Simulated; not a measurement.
# Cs2TeI6, PBEsol: a self-consistent calculation at fixed positions

Program: an electronic-structure code (development build), plane waves with its own PAW datasets. The cell is a known structure type with other elements put in, at an estimated volume. It was generated, and needn't be a real material.

## Input

Lengths are in Å, energies in eV and positions fractional. Keys for the starting density, mixing and convergence are left out.

```yaml
crystal:
  lattice:
    - [0.0, 5.930801, 5.930801]
    - [5.930801, 0.0, 5.930801]
    - [5.930801, 5.930801, 0.0]
  atoms:
    - { symbol: Cs, position: [0.25, 0.25, 0.25] }
    - { symbol: Cs, position: [0.75, 0.75, 0.75] }
    - { symbol: Te, position: [0.0, 0.0, 0.0] }
    - { symbol: I, position: [0.76, 0.24, 0.24] }
    - { symbol: I, position: [0.24, 0.76, 0.24] }
    - { symbol: I, position: [0.24, 0.76, 0.76] }
    - { symbol: I, position: [0.76, 0.24, 0.76] }
    - { symbol: I, position: [0.24, 0.24, 0.76] }
    - { symbol: I, position: [0.76, 0.76, 0.24] }
kpoints:
  mp_grid: { grid: [3, 3, 3], shift: [0.0, 0.0, 0.0] }
magnetization:
  spin_polarized: false
scf:
  occupations: { method: fermi_dirac }
  lower_state_search: "off"
hamiltonian:
  pseudopotentials: { kind: paw }
  xc: pbesol
basis:
  ecutwfc: 420
```

## Result

- Free energy: -62674.0044 eV per cell, -6963.7783 eV per atom (its zero depends on the PAW datasets)
- Energy extrapolated to zero smearing: -62674.0043 eV per cell
- Valence electrons: 136
- k-points at the start of the run: 4
- Spin: not polarised

Electrons near each atom are the smooth valence density's integral over a sphere (radii in Å: Cs 1.40, Te 1.40, I 1.40). The spheres may overlap, only waves up to 11 Å⁻¹ are summed, and the values aren't ionic charges.

| Atom | Electrons |
|---|---|
| Cs 1 | 6.65 |
| Cs 2 | 6.65 |
| Te 3 | 13.97 |
| I 4 | 15.09 |
| I 5 | 15.09 |
| I 6 | 15.09 |
| I 7 | 15.09 |
| I 8 | 15.09 |
| I 9 | 15.09 |

Long-wave Fourier components of the smooth valence density, as its integral over the cell times exp(-iG·r), in electrons:

| h k l | d, Å | Re | Im |
|---|---|---|---|
| 0 0 1 | 6.848 | 19.7 | 0.00 |
| 0 1 0 | 6.848 | 19.7 | 0.00 |
| 1 0 0 | 6.848 | 19.7 | 0.00 |
| 1 1 1 | 6.848 | 19.7 | 0.00 |
| 0 1 1 | 5.931 | 30.0 | 0.00 |
| 1 0 1 | 5.931 | 30.0 | 0.00 |
| 1 1 0 | 5.931 | 30.0 | 0.00 |
| 0 1 -1 | 4.194 | -3.85 | 0.00 |
| 1 0 -1 | 4.194 | -3.85 | 0.00 |
| 1 1 2 | 4.194 | -3.85 | 0.00 |
| 1 2 1 | 4.194 | -3.85 | 0.00 |
| 1 -1 0 | 4.194 | -3.85 | 0.00 |
| 2 1 1 | 4.194 | -3.85 | 0.00 |
| 0 1 2 | 3.576 | 9.11 | 0.00 |

This state isn't known to be the ground state.
